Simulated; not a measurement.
# Zn2F4, PBE0: a self-consistent calculation at fixed positions

Program: an electronic-structure code (development build), plane waves with its own PAW datasets. The cell matches entry 2103615 of the Crystallography Open Database, at 0.970 times its volume per atom.

## Input

Lengths are in Å, energies in eV and positions fractional. Keys for the starting density, mixing and convergence are left out.

```yaml
crystal:
  lattice:
    - [4.656803, 0.0, 0.0]
    - [0.0, 4.656803, 0.0]
    - [0.0, 0.0, 3.102292]
  atoms:
    - { symbol: Zn, position: [0.0, 0.0, 0.0] }
    - { symbol: Zn, position: [0.5, 0.5, 0.5] }
    - { symbol: F, position: [0.3035, 0.3035, 0.0] }
    - { symbol: F, position: [0.1965, 0.8035, 0.5] }
    - { symbol: F, position: [0.6965, 0.6965, 0.0] }
    - { symbol: F, position: [0.8035, 0.1965, 0.5] }
kpoints:
  mp_grid: { grid: [2, 2, 4], shift: [0, 0, 0] }
magnetization:
  spin_polarized: false
scf:
  occupations: { method: fermi_dirac }
hamiltonian:
  pseudopotentials: { kind: paw }
  xc: pbe0
basis:
  ecutwfc: 420
```

## Result

The hybrid ran on the mesh above. Its free energy and density were then corrected to a 4×4×6 mesh, by adding the change that a PBE run showed between the two meshes.

- Free energy: -9874.4090 eV per cell, -1645.7348 eV per atom (its zero depends on the PAW datasets)
- Valence electrons: 52
- k-points at the start of the run: 9
- Spin: not polarised

Electrons near each atom are the smooth valence density's integral over a sphere (radii in Å: Zn 1.40, F 0.96). The spheres may overlap, only waves up to 11 Å⁻¹ are summed, and the values aren't ionic charges.

| Atom | Electrons |
|---|---|
| Zn 1 | 11.63 |
| Zn 2 | 11.63 |
| F 3 | 6.79 |
| F 4 | 6.79 |
| F 5 | 6.79 |
| F 6 | 6.79 |

Long-wave Fourier components of the smooth valence density, as its integral over the cell times exp(-iG·r), in electrons:

| h k l | d, Å | Re | Im |
|---|---|---|---|
| 1 1 0 | 3.293 | 20.0 | 0.00 |
| 1 -1 0 | 3.293 | 20.0 | 0.00 |
| 0 1 1 | 2.582 | 8.86 | 0.00 |
| 0 1 -1 | 2.582 | 8.86 | 0.00 |
| 1 0 1 | 2.582 | 8.86 | 0.00 |
| 1 0 -1 | 2.582 | 8.86 | 0.00 |
| 0 2 0 | 2.328 | 0.09 | 0.00 |
| 2 0 0 | 2.328 | 0.09 | 0.00 |
| 1 1 1 | 2.258 | -16.2 | 0.00 |
| 1 1 -1 | 2.258 | -16.2 | 0.00 |
| 1 -1 1 | 2.258 | 16.2 | 0.00 |
| 1 -1 -1 | 2.258 | 16.2 | 0.00 |
| 1 2 0 | 2.083 | 9.87 | 0.00 |
| 1 -2 0 | 2.083 | -9.87 | 0.00 |

This state isn't known to be the ground state.
